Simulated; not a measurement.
# Lu4Mn8, LDA: a self-consistent calculation at fixed positions

Program: an electronic-structure code (development build), plane waves with its own PAW datasets. The cell is a known structure type with other elements put in, then strained and with its atoms displaced. It was generated, and needn't be a real material.

## Input

Lengths are in Å, energies in eV and positions fractional. Keys for the starting density, mixing and convergence are left out.

```yaml
crystal:
  lattice:
    - [5.243466, 0.022717, -0.011795]
    - [-2.60206, 4.550743, 0.016236]
    - [-0.019394, 0.019628, 8.684086]
  atoms:
    - { symbol: Lu, position: [0.318569, 0.652588, 0.063788] }
    - { symbol: Lu, position: [0.663311, 0.326891, 0.574305] }
    - { symbol: Lu, position: [0.314454, 0.644221, 0.44655] }
    - { symbol: Lu, position: [0.698488, 0.338979, 0.930775] }
    - { symbol: Mn, position: [0.835625, 0.659344, 0.261182] }
    - { symbol: Mn, position: [0.171802, 0.866216, 0.759705] }
    - { symbol: Mn, position: [0.339545, 0.169201, 0.245123] }
    - { symbol: Mn, position: [0.18556, 0.318632, 0.734521] }
    - { symbol: Mn, position: [0.841323, 0.173191, 0.228801] }
    - { symbol: Mn, position: [0.672507, 0.860297, 0.751577] }
    - { symbol: Mn, position: [0.006143, 0.988151, 0.004082] }
    - { symbol: Mn, position: [0.989925, 0.999163, 0.480709] }
kpoints:
  mp_grid: { grid: [4, 4, 2], shift: [0.0, 0.0, 0.0] }
magnetization:
  spin_polarized: false
scf:
  occupations: { method: fermi_dirac }
  lower_state_search: "off"
hamiltonian:
  pseudopotentials: { kind: paw }
  xc: lda
basis:
  ecutwfc: 420
```

## Result

- Free energy: -88698.6535 eV per cell, -7391.5545 eV per atom (its zero depends on the PAW datasets)
- Energy extrapolated to zero smearing: -88698.3427 eV per cell
- Valence electrons: 220
- k-points at the start of the run: 20
- Spin: not polarised

Electrons near each atom are the smooth valence density's integral over a sphere (radii in Å: Lu 1.40, Mn 1.40). The spheres may overlap, only waves up to 11 Å⁻¹ are summed, and the values aren't ionic charges.

| Atom | Electrons |
|---|---|
| Lu 1 | 22.97 |
| Lu 2 | 23.01 |
| Lu 3 | 22.96 |
| Lu 4 | 23.01 |
| Mn 5 | 14.54 |
| Mn 6 | 14.60 |
| Mn 7 | 14.51 |
| Mn 8 | 14.59 |
| Mn 9 | 14.55 |
| Mn 10 | 14.51 |
| Mn 11 | 14.56 |
| Mn 12 | 14.52 |

Long-wave Fourier components of the smooth valence density, as the integral over the cell of the density times exp(-iG·r), in electrons:

| h k l | d, Å | Re | Im |
|---|---|---|---|
| 0 0 1 | 8.684 | 0.84 | 1.58 |
| 1 0 0 | 4.563 | 2.68 | -1.00 |
| 0 1 0 | 4.562 | -3.72 | -5.62 |
| 1 -1 0 | 4.529 | -4.70 | -0.56 |
| 0 0 2 | 4.342 | 6.27 | -3.39 |
| 0 1 1 | 4.046 | 10.4 | 4.71 |
| 1 0 -1 | 4.042 | 10.7 | 6.91 |
| 1 0 1 | 4.037 | -3.94 | -2.60 |
| 0 1 -1 | 4.031 | -5.88 | -3.24 |
| 1 -1 -1 | 4.026 | -11.3 | 0.33 |
| 1 -1 1 | 4.006 | 2.37 | -2.46 |
| 0 1 2 | 3.152 | -26.0 | 7.25 |
| 1 0 -2 | 3.148 | -5.32 | -8.37 |
| 1 -1 -2 | 3.144 | -21.9 | 4.62 |

This state isn't known to be the ground state. Spin polarisation was switched off, and a magnetic state may lie much lower.
